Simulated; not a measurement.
# Sb2Tm6Fe, a composed functional: a self-consistent calculation at fixed positions

Program: an electronic-structure code (development build), plane waves with its own PAW datasets. The cell is strained, with displaced atoms. It was generated, and needn't be a real material.

## Input

Lengths are in Å, energies in eV and positions fractional. Keys for the starting density, mixing and convergence are left out.

```yaml
crystal:
  lattice:
    - [8.052645, -0.126582, -0.010289]
    - [-4.135946, 7.143142, -0.018902]
    - [-0.005293, -0.014284, 4.248324]
  atoms:
    - { symbol: Sb, position: [0.347538, 0.688764, 0.040416] }
    - { symbol: Sb, position: [0.690018, 0.329632, 0.987606] }
    - { symbol: Tm, position: [0.23192, 0.963235, 0.046382] }
    - { symbol: Tm, position: [0.780272, 0.79235, 0.993844] }
    - { symbol: Tm, position: [0.996637, 0.264568, 0.001724] }
    - { symbol: Tm, position: [0.629985, 0.987232, 0.490945] }
    - { symbol: Tm, position: [0.440045, 0.442267, 0.452706] }
    - { symbol: Tm, position: [0.014799, 0.606278, 0.482093] }
    - { symbol: Fe, position: [0.99341, 0.995496, 0.483231] }
kpoints:
  mp_grid: { grid: [3, 3, 4], shift: [0.5, 0.5, 0.0] }
magnetization:
  spin_polarized: false
scf:
  occupations: { method: fermi_dirac }
  lower_state_search: "off"
hamiltonian:
  pseudopotentials: { kind: paw }
  xc: { exchange: { pbe: 0.28, slater: 0.72 }, correlation: lyp }
basis:
  ecutwfc: 420
```

## Result

- Free energy: -93153.9405 eV per cell, -10350.4378 eV per atom (its zero depends on the PAW datasets)
- Energy extrapolated to zero smearing: -93152.8307 eV per cell
- Valence electrons: 184
- k-points at the start of the run: 19
- Spin: not polarised

Electrons near each atom are the smooth valence density's integral over a sphere (radii in Å: Sb 1.40, Tm 1.40, Fe 1.40). The spheres may overlap, only waves up to 11 Å⁻¹ are summed, and the values aren't ionic charges.

| Atom | Electrons |
|---|---|
| Sb 1 | 13.39 |
| Sb 2 | 13.26 |
| Tm 3 | 20.98 |
| Tm 4 | 21.06 |
| Tm 5 | 20.96 |
| Tm 6 | 20.93 |
| Tm 7 | 20.82 |
| Tm 8 | 20.92 |
| Fe 9 | 15.57 |

Long-wave Fourier components of the smooth valence density, as its integral over the cell times exp(-iG·r), in electrons:

| h k l | d, Å | Re | Im |
|---|---|---|---|
| 1 -1 0 | 7.093 | 5.57 | 8.11 |
| 0 1 0 | 7.077 | 12.5 | 12.6 |
| 1 0 0 | 6.905 | 16.8 | 8.03 |
| 0 0 1 | 4.248 | 9.00 | -16.8 |
| 1 -2 0 | 4.127 | -4.39 | 0.32 |
| 2 -1 0 | 4.025 | -19.4 | -0.32 |
| 1 1 0 | 4.016 | 10.2 | 6.86 |
| 0 1 -1 | 3.653 | 6.74 | -3.00 |
| 1 -1 1 | 3.646 | -4.73 | -4.06 |
| 1 -1 -1 | 3.643 | -0.34 | -0.02 |
| 0 1 1 | 3.631 | 12.7 | -3.18 |
| 1 0 -1 | 3.627 | 20.3 | -5.88 |
| 1 0 1 | 3.609 | 0.81 | -0.52 |
| 2 -2 0 | 3.546 | 10.4 | 3.25 |

This state isn't known to be the ground state.
